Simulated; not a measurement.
# LuCo2O4, PBE +U: a self-consistent calculation at fixed positions

Program: an electronic-structure code (development build), plane waves with its own PAW datasets. The cell is a known structure type with other elements put in, then strained and with its atoms displaced. It was generated, and needn't be a real material.

## Input

Lengths are in Å, energies in eV and positions fractional. Keys for the starting density, mixing and convergence are left out.

```yaml
crystal:
  lattice:
    - [3.400564, 0.028798, -0.038054]
    - [-1.675342, 2.879229, -0.12969]
    - [-0.109828, -2.349664, 8.691613]
  atoms:
    - { symbol: Lu, position: [0.00307, 0.9543, 0.987851] }
    - { symbol: Co, position: [0.236138, 0.455183, 0.652235], spin: 3.0 }
    - { symbol: Co, position: [0.800176, 0.566433, 0.341521], spin: 3.0 }
    - { symbol: O, position: [0.172946, 0.336652, 0.378801] }
    - { symbol: O, position: [0.833851, 0.722268, 0.622509] }
    - { symbol: O, position: [0.26152, 0.574664, 0.88866] }
    - { symbol: O, position: [0.649143, 0.417101, 0.118444] }
kpoints:
  mp_grid: { grid: [6, 6, 2], shift: [0.0, 0.0, 0.0] }
magnetization:
  spin_polarized: true
scf:
  occupations: { method: fermi_dirac }
hamiltonian:
  pseudopotentials: { kind: paw }
  xc: pbe
  hubbard:
    projectors: all-electron-ortho-atomic
    sites: [{ species: Co, l: d, u: 6.07, j: 0.66 }]
    double_counting: amf
basis:
  ecutwfc: 420
```

## Result

- Free energy: -27261.7491 eV per cell, -3894.5356 eV per atom (its zero depends on the PAW datasets)
- Energy extrapolated to zero smearing: -27261.7304 eV per cell
- Valence electrons: 83
- k-points at the start of the run: 40
- Spin: collinear
- Total spin moment of the cell: about 1.0 μB

Electrons near each atom are the smooth valence density's integral over a sphere (radii in Å: Lu 1.40, Co 1.39, O 0.95). The spheres may overlap, only waves up to 11 Å⁻¹ are summed, and the values aren't ionic charges. The spin moments are the program's own, from other spheres that don't overlap.

| Atom | Electrons | Spin moment, μB |
|---|---|---|
| Lu 1 | 23.51 | -0.01 |
| Co 2 | 16.65 | 0.68 |
| Co 3 | 16.73 | 0.47 |
| O 4 | 5.70 | -0.12 |
| O 5 | 5.70 | -0.13 |
| O 6 | 5.85 | -0.02 |
| O 7 | 5.76 | -0.05 |

Long-wave Fourier components of the smooth valence density, as its integral over the cell times exp(-iG·r), in electrons:

| h k l | d, Å | Re | Im |
|---|---|---|---|
| 0 0 1 | 8.558 | 5.73 | 1.28 |
| 0 0 2 | 4.279 | 11.3 | 2.53 |
| 1 0 -1 | 2.918 | -10.7 | -1.00 |
| 1 0 0 | 2.906 | 23.1 | -1.89 |
| 0 1 -1 | 2.897 | 27.2 | 1.49 |
| 1 -1 0 | 2.880 | 24.1 | -4.51 |
| 1 -1 1 | 2.857 | -11.5 | -4.72 |
| 0 0 3 | 2.853 | 40.6 | 5.48 |
| 0 1 0 | 2.754 | -17.0 | 6.52 |
| 0 1 -2 | 2.734 | 27.0 | 2.12 |
| 1 0 -2 | 2.637 | 20.0 | -8.14 |
| 1 -1 -1 | 2.618 | 27.9 | -7.14 |
| 1 0 1 | 2.612 | 26.9 | 0.38 |
| 1 -1 2 | 2.567 | 21.3 | -5.16 |

This state isn't known to be the ground state.
